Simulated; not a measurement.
# Co6Ta3Ga3, a composed functional: a self-consistent calculation at fixed positions

Program: an electronic-structure code (development build), plane waves with its own PAW datasets. The cell is a slab in vacuum. It was generated, and needn't be a real material.

## Input

Lengths are in Å, energies in eV and positions fractional. Keys for the starting density, mixing and convergence are left out.

```yaml
crystal:
  lattice:
    - [4.200381, 0.0, 0.0]
    - [2.005925, 3.707617, 0.0]
    - [0.0, 0.0, 26.45926541]
  atoms:
    - { symbol: Co, position: [0.446061, 0.467873, 0.41815089] }
    - { symbol: Co, position: [0.111235, 0.103829, 0.54764596] }
    - { symbol: Co, position: [0.758418, 0.776761, 0.67875148] }
    - { symbol: Co, position: [0.130826, 0.072243, 0.35302235] }
    - { symbol: Co, position: [0.771781, 0.809648, 0.48477387] }
    - { symbol: Co, position: [0.412628, 0.449115, 0.61280937] }
    - { symbol: Ta, position: [0.464492, 0.445454, 0.32124853] }
    - { symbol: Ta, position: [0.124911, 0.102572, 0.45243821] }
    - { symbol: Ta, position: [0.740437, 0.784021, 0.57750453] }
    - { symbol: Ga, position: [0.780806, 0.794821, 0.38188539] }
    - { symbol: Ga, position: [0.43721, 0.458139, 0.51560448] }
    - { symbol: Ga, position: [0.081617, 0.140048, 0.64546652] }
kpoints:
  mp_grid: { grid: [5, 5, 1], shift: [0.5, 0.5, 0.0] }
magnetization:
  spin_polarized: false
scf:
  occupations: { method: fermi_dirac }
  lower_state_search: "off"
hamiltonian:
  pseudopotentials: { kind: paw }
  xc: { exchange: b88, correlation: pbe }
efield:
  axis: 3
  dipole_correction: true
basis:
  ecutwfc: 420
```

## Result

- Free energy: -72084.8473 eV per cell, -6007.0706 eV per atom (its zero depends on the PAW datasets)
- Energy extrapolated to zero smearing: -72084.6100 eV per cell
- Valence electrons: 180
- k-points at the start of the run: 13
- Spin: not polarised

Electrons near each atom are the smooth valence density's integral over a sphere (radii in Å: Co 1.39, Ta 1.40, Ga 1.40). The spheres may overlap, only waves up to 11 Å⁻¹ are summed, and the values aren't ionic charges.

| Atom | Electrons |
|---|---|
| Co 1 | 17.00 |
| Co 2 | 17.12 |
| Co 3 | 16.28 |
| Co 4 | 16.97 |
| Co 5 | 17.11 |
| Co 6 | 16.80 |
| Ta 7 | 11.02 |
| Ta 8 | 11.38 |
| Ta 9 | 11.38 |
| Ga 10 | 12.35 |
| Ga 11 | 12.54 |
| Ga 12 | 12.24 |

Long-wave Fourier components of the smooth valence density, as the integral over the cell of the density times exp(-iG·r), in electrons:

| h k l | d, Å | Re | Im |
|---|---|---|---|
| 0 0 1 | 26.459 | -138 | 1.23 |
| 0 0 2 | 13.230 | 46.2 | -1.06 |
| 0 0 3 | 8.820 | 23.4 | -0.13 |
| 0 0 4 | 6.615 | -32.7 | 0.08 |
| 0 0 5 | 5.292 | 1.86 | 2.79 |
| 0 0 6 | 4.410 | 23.1 | -6.38 |
| 0 0 7 | 3.780 | -19.4 | 6.47 |
| 0 1 0 | 3.708 | 4.41 | 4.51 |
| 1 0 0 | 3.694 | -3.27 | -1.84 |
| 0 1 1 | 3.672 | -9.43 | -1.56 |
| 0 1 -1 | 3.672 | 3.40 | -3.02 |
| 1 0 1 | 3.659 | -6.95 | 7.65 |
| 1 0 -1 | 3.659 | 13.3 | -1.26 |
| 1 1 0 | 3.615 | 3.03 | -0.96 |

This state isn't known to be the ground state. Spin polarisation was switched off, and a magnetic state may lie much lower.
